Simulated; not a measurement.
# Li4Y4O8, r2SCAN: a self-consistent calculation at fixed positions

Program: an electronic-structure code (development build), plane waves with its own PAW datasets. The cell is strained, with displaced atoms. It was generated, and needn't be a real material.

## Input

Lengths are in Å, energies in eV and positions fractional. Keys for the starting density, mixing and convergence are left out.

```yaml
crystal:
  lattice:
    - [6.225219, -0.002956, 0.110719]
    - [-0.002988, 6.235631, -0.054082]
    - [-2.944675, -0.046139, 5.430381]
  atoms:
    - { symbol: Li, position: [0.258571, 0.624235, 0.009127] }
    - { symbol: Li, position: [0.738591, 0.126263, 0.502857] }
    - { symbol: Li, position: [0.756031, 0.378955, 0.005788] }
    - { symbol: Li, position: [0.239295, 0.86111, 0.502033] }
    - { symbol: "Y", position: [0.240111, 0.13373, 0.981306] }
    - { symbol: "Y", position: [0.758631, 0.621449, 0.504031] }
    - { symbol: "Y", position: [0.75821, 0.8646, 0.984591] }
    - { symbol: "Y", position: [0.239773, 0.356943, 0.501721] }
    - { symbol: O, position: [0.002784, 0.143047, 0.203755] }
    - { symbol: O, position: [0.003922, 0.635982, 0.299424] }
    - { symbol: O, position: [0.996257, 0.852968, 0.798838] }
    - { symbol: O, position: [0.999544, 0.35923, 0.683996] }
    - { symbol: O, position: [0.446193, 0.104982, 0.753392] }
    - { symbol: O, position: [0.545976, 0.60192, 0.750481] }
    - { symbol: O, position: [0.54729, 0.893232, 0.249328] }
    - { symbol: O, position: [0.45949, 0.401123, 0.26636] }
kpoints:
  mp_grid: { grid: [3, 3, 4], shift: [0.0, 0.0, 0.5] }
magnetization:
  spin_polarized: false
scf:
  occupations: { method: fermi_dirac, width: 0.0174 }
  lower_state_search: "off"
hamiltonian:
  pseudopotentials: { kind: paw }
  xc: r2scan
basis:
  ecutwfc: 500
```

## Result

- Free energy: -20836.8115 eV per cell, -1302.3007 eV per atom (its zero depends on the PAW datasets)
- Energy extrapolated to zero smearing: -20836.8115 eV per cell
- Valence electrons: 104
- k-points at the start of the run: 18
- Spin: not polarised

Electrons near each atom are the smooth valence density's integral over a sphere (radii in Å: Li 1.40, Y 1.40, O 0.95). The spheres may overlap, only waves up to 11 Å⁻¹ are summed, and the values aren't ionic charges.

| Atom | Electrons |
|---|---|
| Li 1 | 2.81 |
| Li 2 | 2.87 |
| Li 3 | 2.85 |
| Li 4 | 2.90 |
| Y 5 | 8.96 |
| Y 6 | 9.07 |
| Y 7 | 9.01 |
| Y 8 | 9.10 |
| O 9 | 5.72 |
| O 10 | 5.71 |
| O 11 | 5.74 |
| O 12 | 5.76 |
| O 13 | 5.72 |
| O 14 | 5.71 |
| O 15 | 5.67 |
| O 16 | 5.71 |

Long-wave Fourier components of the smooth valence density, as the integral over the cell of the density times exp(-iG·r), in electrons:

| h k l | d, Å | Re | Im |
|---|---|---|---|
| 0 1 0 | 6.235 | -1.02 | -0.41 |
| 1 0 0 | 5.525 | 2.84 | -0.11 |
| 0 0 1 | 5.481 | -1.25 | 1.57 |
| 1 0 -1 | 5.300 | -0.48 | 0.24 |
| 1 -1 0 | 4.154 | 18.6 | -0.63 |
| 0 1 -1 | 4.152 | 17.9 | 0.24 |
| 1 1 0 | 4.117 | -18.5 | -1.10 |
| 0 1 1 | 4.082 | 17.5 | 2.60 |
| 1 1 -1 | 4.055 | 0.17 | 1.88 |
| 1 -1 -1 | 4.022 | -0.57 | -1.48 |
| 1 0 1 | 3.219 | -0.19 | 0.15 |
| 0 2 0 | 3.118 | -1.39 | -0.31 |
| 2 0 -1 | 3.110 | 0.50 | 2.56 |
| 1 0 -2 | 3.086 | 3.81 | 1.76 |

This state isn't known to be the ground state.
